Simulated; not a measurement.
# Sb4Ru4, a composed functional: a self-consistent calculation at fixed positions

Program: an electronic-structure code (development build), plane waves with its own PAW datasets. The cell is a crystal's, with a point defect. It was generated, and needn't be a real material.

## Input

Lengths are in Å, energies in eV and positions fractional. Keys for the starting density, mixing and convergence are left out.

```yaml
crystal:
  lattice:
    - [5.869537, 0.102405, -0.043934]
    - [0.063604, 3.560139, -0.076448]
    - [-0.048496, -0.135863, 6.779319]
  atoms:
    - { symbol: Sb, position: [0.0338, 0.161933, 0.179074] }
    - { symbol: Ru, position: [0.448956, 0.760069, 0.733467] }
    - { symbol: Ru, position: [0.471204, 0.267834, 0.31932] }
    - { symbol: Ru, position: [0.046902, 0.696104, 0.833685] }
    - { symbol: Sb, position: [0.222239, 0.280199, 0.594394] }
    - { symbol: Sb, position: [0.325109, 0.671328, 0.081235] }
    - { symbol: Sb, position: [0.692555, 0.209524, 0.972641] }
    - { symbol: Ru, position: [0.764902, 0.837151, 0.462972] }
kpoints:
  mp_grid: { grid: [3, 5, 3], shift: [0.0, 0.0, 0.0] }
magnetization:
  spin_polarized: false
scf:
  occupations: { method: fermi_dirac }
  lower_state_search: "off"
hamiltonian:
  pseudopotentials: { kind: paw }
  xc:
    exchange: { pbe: { weight: 1.0, kappa: 0.54, mu: 0.1849 } }
    correlation: { pbe: { weight: 1.0, beta: 0.0496 } }
basis:
  ecutwfc: 420
```

## Result

- Free energy: -49237.0739 eV per cell, -6154.6342 eV per atom (its zero depends on the PAW datasets)
- Energy extrapolated to zero smearing: -49236.9412 eV per cell
- Valence electrons: 124
- k-points at the start of the run: 23
- Spin: not polarised

Electrons near each atom are the smooth valence density's integral over a sphere (radii in Å: Sb 1.40, Ru 1.40). The spheres may overlap, only waves up to 11 Å⁻¹ are summed, and the values aren't ionic charges.

| Atom | Electrons |
|---|---|
| Sb 1 | 13.64 |
| Ru 2 | 15.71 |
| Ru 3 | 15.67 |
| Ru 4 | 15.64 |
| Sb 5 | 13.80 |
| Sb 6 | 14.06 |
| Sb 7 | 13.48 |
| Ru 8 | 14.95 |

Long-wave Fourier components of the smooth valence density, as its integral over the cell times exp(-iG·r), in electrons:

| h k l | d, Å | Re | Im |
|---|---|---|---|
| 0 0 1 | 6.774 | 4.92 | 1.70 |
| 1 0 0 | 5.866 | -7.92 | -11.8 |
| 1 0 -1 | 4.465 | 0.74 | -5.13 |
| 1 0 1 | 4.405 | 11.3 | -0.33 |
| 0 1 0 | 3.556 | 2.63 | 0.68 |
| 0 0 2 | 3.387 | -1.52 | -1.48 |
| 0 1 -1 | 3.203 | 17.8 | 7.42 |
| 0 1 1 | 3.097 | -25.9 | -3.14 |
| 1 1 0 | 3.089 | 4.00 | 13.2 |
| 1 -1 0 | 2.995 | 2.57 | 12.1 |
| 1 0 -2 | 2.951 | 21.3 | 18.1 |
| 2 0 0 | 2.933 | 3.15 | 0.34 |
| 1 0 2 | 2.916 | -18.2 | 12.7 |
| 1 1 -1 | 2.857 | 27.0 | 3.75 |

This state isn't known to be the ground state.
